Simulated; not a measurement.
# Ce2Cd2Cs2Se5, r2SCAN: a self-consistent calculation at fixed positions

Program: an electronic-structure code (development build), plane waves with its own PAW datasets. The cell is a crystal's, with a point defect. It was generated, and needn't be a real material.

## Input

Lengths are in Å, energies in eV and positions fractional. Keys for the starting density, mixing and convergence are left out.

```yaml
crystal:
  lattice:
    - [4.461615, -0.001591, -0.010106]
    - [2.233664, -8.01079, 0.01024]
    - [0.026307, 0.022173, -11.637093]
  atoms:
    - { symbol: Ce, position: [0.950282, 0.014283, 0.017703] }
    - { symbol: Ce, position: [0.99417, 0.968739, 0.5336] }
    - { symbol: Cd, position: [0.390585, 0.078958, 0.761083] }
    - { symbol: Cd, position: [0.586702, 0.887437, 0.263473] }
    - { symbol: Cs, position: [0.782184, 0.523096, 0.762785] }
    - { symbol: Cs, position: [0.356281, 0.462327, 0.238641] }
    - { symbol: Se, position: [0.048411, 0.886059, 0.741233] }
    - { symbol: Se, position: [0.942232, 0.079661, 0.24761] }
    - { symbol: Se, position: [0.623908, 0.749743, 0.435516] }
    - { symbol: Se, position: [0.611003, 0.77433, 0.050966] }
    - { symbol: Se, position: [0.388597, 0.232566, 0.576586] }
kpoints:
  mp_grid: { grid: [4, 3, 2], shift: [0.5, 0.5, 0.0] }
magnetization:
  spin_polarized: false
scf:
  occupations: { method: fermi_dirac, width: 0.147 }
  lower_state_search: standard
hamiltonian:
  pseudopotentials: { kind: paw }
  xc: r2scan
basis:
  ecutwfc: 500
```

## Result

- Free energy: -68491.4639 eV per cell, -6226.4967 eV per atom (its zero depends on the PAW datasets)
- Energy extrapolated to zero smearing: -68490.9638 eV per cell
- Valence electrons: 162
- k-points at the start of the run: 12
- Spin: not polarised

Electrons near each atom are the smooth valence density's integral over a sphere (radii in Å: Ce 1.40, Cd 1.40, Cs 1.40, Se 1.40). The spheres may overlap, only waves up to 11 Å⁻¹ are summed, and the values aren't ionic charges.

| Atom | Electrons |
|---|---|
| Ce 1 | 9.27 |
| Ce 2 | 9.35 |
| Cd 3 | 18.84 |
| Cd 4 | 18.95 |
| Cs 5 | 6.67 |
| Cs 6 | 6.68 |
| Se 7 | 15.29 |
| Se 8 | 15.18 |
| Se 9 | 15.24 |
| Se 10 | 15.10 |
| Se 11 | 15.07 |

Long-wave Fourier components of the smooth valence density, as its integral over the cell times exp(-iG·r), in electrons:

| h k l | d, Å | Re | Im |
|---|---|---|---|
| 0 0 1 | 11.637 | -12.9 | -2.65 |
| 0 1 0 | 8.010 | 64.9 | 21.3 |
| 0 1 -1 | 6.610 | -18.2 | 7.16 |
| 0 1 1 | 6.586 | 17.5 | 9.64 |
| 0 0 2 | 5.819 | -29.7 | -11.9 |
| 0 1 -2 | 4.716 | -9.09 | 13.2 |
| 0 1 2 | 4.699 | -34.2 | 3.87 |
| 1 1 0 | 4.299 | -21.3 | -8.08 |
| 1 0 0 | 4.297 | -19.3 | 11.4 |
| 1 0 1 | 4.038 | 35.6 | 15.7 |
| 1 1 1 | 4.037 | -1.24 | -9.51 |
| 1 1 -1 | 4.028 | 15.5 | -6.17 |
| 1 0 -1 | 4.024 | -21.4 | -0.53 |
| 0 2 0 | 4.005 | 3.41 | 7.28 |

This state isn't known to be the ground state.
